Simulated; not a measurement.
# SmTe, PBEsol: a self-consistent calculation at fixed positions

Program: an electronic-structure code (development build), plane waves with its own PAW datasets. The cell is a known structure type with other elements put in, at an estimated volume. It was generated, and needn't be a real material.

## Input

Lengths are in Å, energies in eV and positions fractional. Keys for the starting density, mixing and convergence are left out.

```yaml
crystal:
  lattice:
    - [0.0, 3.26512162, 3.26512162]
    - [3.26512162, 0.0, 3.26512162]
    - [3.26512162, 3.26512162, 0.0]
  atoms:
    - { symbol: Sm, position: [0.0, 0.0, 0.0], spin: 6.0 }
    - { symbol: Te, position: [0.5, 0.5, 0.5] }
kpoints:
  mp_grid: { grid: [5, 5, 5], shift: [0.0, 0.0, 0.0] }
magnetization:
  spin_polarized: true
scf:
  occupations: { method: fermi_dirac, width: 0.0239 }
hamiltonian:
  pseudopotentials: { kind: paw }
  xc: pbesol
basis:
  ecutwfc: 420
```

## Result

- Free energy: -15049.4961 eV per cell, -7524.7480 eV per atom (its zero depends on the PAW datasets)
- Energy extrapolated to zero smearing: -15049.4820 eV per cell
- Valence electrons: 32
- k-points at the start of the run: 10
- Spin: collinear
- Total spin moment of the cell: about 5.9 μB

Electrons near each atom are the smooth valence density's integral over a sphere (radii in Å: Sm 1.40, Te 1.40). The spheres may overlap, only waves up to 11 Å⁻¹ are summed, and the values aren't ionic charges. The spin moments are the program's own, from other spheres that don't overlap.

| Atom | Electrons | Spin moment, μB |
|---|---|---|
| Sm 1 | 13.71 | 5.76 |
| Te 2 | 14.22 | -0.06 |

Long-wave Fourier components of the smooth valence density, as its integral over the cell times exp(-iG·r), in electrons:

| h k l | d, Å | Re | Im |
|---|---|---|---|
| 0 0 1 | 3.770 | -0.71 | 0.00 |
| 0 1 0 | 3.770 | -0.71 | 0.00 |
| 1 0 0 | 3.770 | -0.71 | 0.00 |
| 1 1 1 | 3.770 | -0.71 | 0.00 |
| 0 1 1 | 3.265 | 19.6 | 0.00 |
| 1 0 1 | 3.265 | 19.6 | 0.00 |
| 1 1 0 | 3.265 | 19.6 | 0.00 |
| 0 1 -1 | 2.309 | 13.7 | 0.00 |
| 1 0 -1 | 2.309 | 13.7 | 0.00 |
| 1 1 2 | 2.309 | 13.7 | 0.00 |
| 1 2 1 | 2.309 | 13.7 | 0.00 |
| 1 -1 0 | 2.309 | 13.7 | 0.00 |
| 2 1 1 | 2.309 | 13.7 | 0.00 |
| 0 1 2 | 1.969 | -0.67 | 0.00 |

This state isn't known to be the ground state. An open f shell has many self-consistent states, and a run often ends in a higher one.
